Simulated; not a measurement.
# Ca4Sn12, r2SCAN: a self-consistent calculation at fixed positions

Program: an electronic-structure code (development build), plane waves with its own PAW datasets. The cell is a slab in vacuum. It was generated, and needn't be a real material.

## Input

Lengths are in Å, energies in eV and positions fractional. Keys for the starting density, mixing and convergence are left out.

```yaml
crystal:
  lattice:
    - [4.590007, 0.0, 0.0]
    - [0.01964, 6.638997, 0.0]
    - [0.0, 0.0, 29.367513]
  atoms:
    - { symbol: Ca, position: [0.036156, 0.427266, 0.37005295] }
    - { symbol: Ca, position: [0.978788, 0.823998, 0.4628843] }
    - { symbol: Ca, position: [0.963538, 0.384083, 0.56906262] }
    - { symbol: Ca, position: [0.985569, 0.787179, 0.71056453] }
    - { symbol: Sn, position: [0.00417, 0.838792, 0.35749351] }
    - { symbol: Sn, position: [0.050478, 0.379115, 0.46113822] }
    - { symbol: Sn, position: [0.853884, 0.861541, 0.5906112] }
    - { symbol: Sn, position: [0.963058, 0.364389, 0.69261924] }
    - { symbol: Sn, position: [0.524831, 0.078839, 0.29381153] }
    - { symbol: Sn, position: [0.513383, 0.669037, 0.39178561] }
    - { symbol: Sn, position: [0.504784, 0.081611, 0.52472817] }
    - { symbol: Sn, position: [0.434174, 0.650985, 0.64080296] }
    - { symbol: Sn, position: [0.474251, 0.64232, 0.28943547] }
    - { symbol: Sn, position: [0.509034, 0.097486, 0.41116006] }
    - { symbol: Sn, position: [0.467587, 0.594508, 0.5123528] }
    - { symbol: Sn, position: [0.558156, 0.107987, 0.62869762] }
kpoints:
  mp_grid: { grid: [4, 3, 1], shift: [0.0, 0.0, 0.0] }
magnetization:
  spin_polarized: false
scf:
  occupations: { method: fermi_dirac, width: 0.0125 }
  lower_state_search: "off"
hamiltonian:
  pseudopotentials: { kind: paw }
  xc: r2scan
efield:
  axis: 3
  dipole_correction: true
basis:
  ecutwfc: 500
```

## Result

- Free energy: -79747.5045 eV per cell, -4984.2190 eV per atom (its zero depends on the PAW datasets)
- Energy extrapolated to zero smearing: -79747.5036 eV per cell
- Valence electrons: 208
- k-points at the start of the run: 7
- Spin: not polarised

Electrons near each atom are the smooth valence density's integral over a sphere (radii in Å: Ca 1.40, Sn 1.40). The spheres may overlap, only waves up to 11 Å⁻¹ are summed, and the values aren't ionic charges.

| Atom | Electrons |
|---|---|
| Ca 1 | 8.70 |
| Ca 2 | 8.56 |
| Ca 3 | 8.48 |
| Ca 4 | 8.40 |
| Sn 5 | 12.40 |
| Sn 6 | 12.35 |
| Sn 7 | 12.48 |
| Sn 8 | 12.15 |
| Sn 9 | 12.07 |
| Sn 10 | 12.49 |
| Sn 11 | 12.23 |
| Sn 12 | 12.25 |
| Sn 13 | 12.14 |
| Sn 14 | 12.25 |
| Sn 15 | 12.30 |
| Sn 16 | 12.41 |

Long-wave Fourier components of the smooth valence density, as its integral over the cell times exp(-iG·r), in electrons:

| h k l | d, Å | Re | Im |
|---|---|---|---|
| 0 0 1 | 29.367 | -142 | -8.36 |
| 0 0 2 | 14.684 | 18.7 | 6.18 |
| 0 0 3 | 9.789 | 42.2 | 0.06 |
| 0 0 4 | 7.342 | -19.6 | 1.01 |
| 0 1 0 | 6.639 | -1.00 | 18.8 |
| 0 1 1 | 6.476 | 8.39 | -14.3 |
| 0 1 -1 | 6.476 | -7.89 | -5.01 |
| 0 1 2 | 6.049 | -7.80 | -7.94 |
| 0 1 -2 | 6.049 | 8.03 | -6.41 |
| 0 0 5 | 5.873 | -12.0 | -5.57 |
| 0 1 3 | 5.495 | 2.72 | 25.9 |
| 0 1 -3 | 5.495 | 2.81 | 2.86 |
| 0 1 4 | 4.924 | -0.93 | -23.5 |
| 0 1 -4 | 4.924 | -15.8 | 3.94 |

This state isn't known to be the ground state.
